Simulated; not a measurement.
# CoBr3Rb, PBEsol +U: a self-consistent calculation at fixed positions

Program: an electronic-structure code (development build), plane waves with its own PAW datasets. The cell is a known structure type with other elements put in, at an estimated volume. It was generated, and needn't be a real material.

## Input

Lengths are in Å, energies in eV and positions fractional. Keys for the starting density, mixing and convergence are left out.

```yaml
crystal:
  lattice:
    - [5.18279192, 0.0, 0.0]
    - [0.0, 5.18279192, 0.0]
    - [0.0, 0.0, 5.18279192]
  atoms:
    - { symbol: Co, position: [0.0, 0.0, 0.0], spin: 3.0 }
    - { symbol: Br, position: [0.5, 0.0, 0.0] }
    - { symbol: Br, position: [0.0, 0.5, 0.0] }
    - { symbol: Br, position: [0.0, 0.0, 0.5] }
    - { symbol: Rb, position: [0.5, 0.5, 0.5] }
kpoints:
  mp_grid: { grid: [4, 4, 4], shift: [0.5, 0.5, 0.5] }
magnetization:
  spin_polarized: true
scf:
  occupations: { method: fermi_dirac, width: 0.0491 }
hamiltonian:
  pseudopotentials: { kind: paw }
  xc: pbesol
  hubbard:
    projectors: all-electron-ortho-atomic
    sites: [{ species: Co, l: d, u_eff: 2.22 }]
basis:
  ecutwfc: 420
```

## Result

- Free energy: -16522.6874 eV per cell, -3304.5375 eV per atom (its zero depends on the PAW datasets)
- Energy extrapolated to zero smearing: -16522.6874 eV per cell
- Valence electrons: 47
- k-points at the start of the run: 32 (the crystal's symmetry wasn't imposed)
- Spin: collinear
- Total spin moment of the cell: about 3.0 μB

Electrons near each atom are the smooth valence density's integral over a sphere (radii in Å: Co 1.39, Br 1.40, Rb 1.40). The spheres may overlap, only waves up to 11 Å⁻¹ are summed, and the values aren't ionic charges. The spin moments are the program's own, from other spheres that don't overlap.

| Atom | Electrons | Spin moment, μB |
|---|---|---|
| Co 1 | 16.00 | 2.59 |
| Br 2 | 6.13 | 0.08 |
| Br 3 | 6.13 | 0.08 |
| Br 4 | 6.13 | 0.08 |
| Rb 5 | 7.43 | 0.00 |

Eigenvalues of the Hubbard occupation matrices (spin up; spin down):

- Co 1 3d: 0.99 0.99 1.00 1.00 1.00; 0.07 0.18 0.18 0.99 0.99

Long-wave Fourier components of the smooth valence density, as the integral over the cell of the density times exp(-iG·r), in electrons:

| h k l | d, Å | Re | Im |
|---|---|---|---|
| 0 0 1 | 5.183 | 13.6 | 0.00 |
| 0 1 0 | 5.183 | 13.6 | 0.00 |
| 1 0 0 | 5.183 | 13.6 | 0.00 |
| 0 1 1 | 3.665 | 14.7 | 0.00 |
| 0 1 -1 | 3.665 | 14.7 | 0.00 |
| 1 0 1 | 3.665 | 14.7 | 0.00 |
| 1 0 -1 | 3.665 | 14.7 | 0.00 |
| 1 1 0 | 3.665 | 14.7 | 0.00 |
| 1 -1 0 | 3.665 | 14.7 | 0.00 |
| 1 1 1 | 2.992 | -0.29 | 0.00 |
| 1 1 -1 | 2.992 | -0.30 | 0.00 |
| 1 -1 1 | 2.992 | -0.30 | 0.00 |
| 1 -1 -1 | 2.992 | -0.30 | 0.00 |
| 0 0 2 | 2.591 | 21.0 | 0.00 |

This state isn't known to be the ground state.
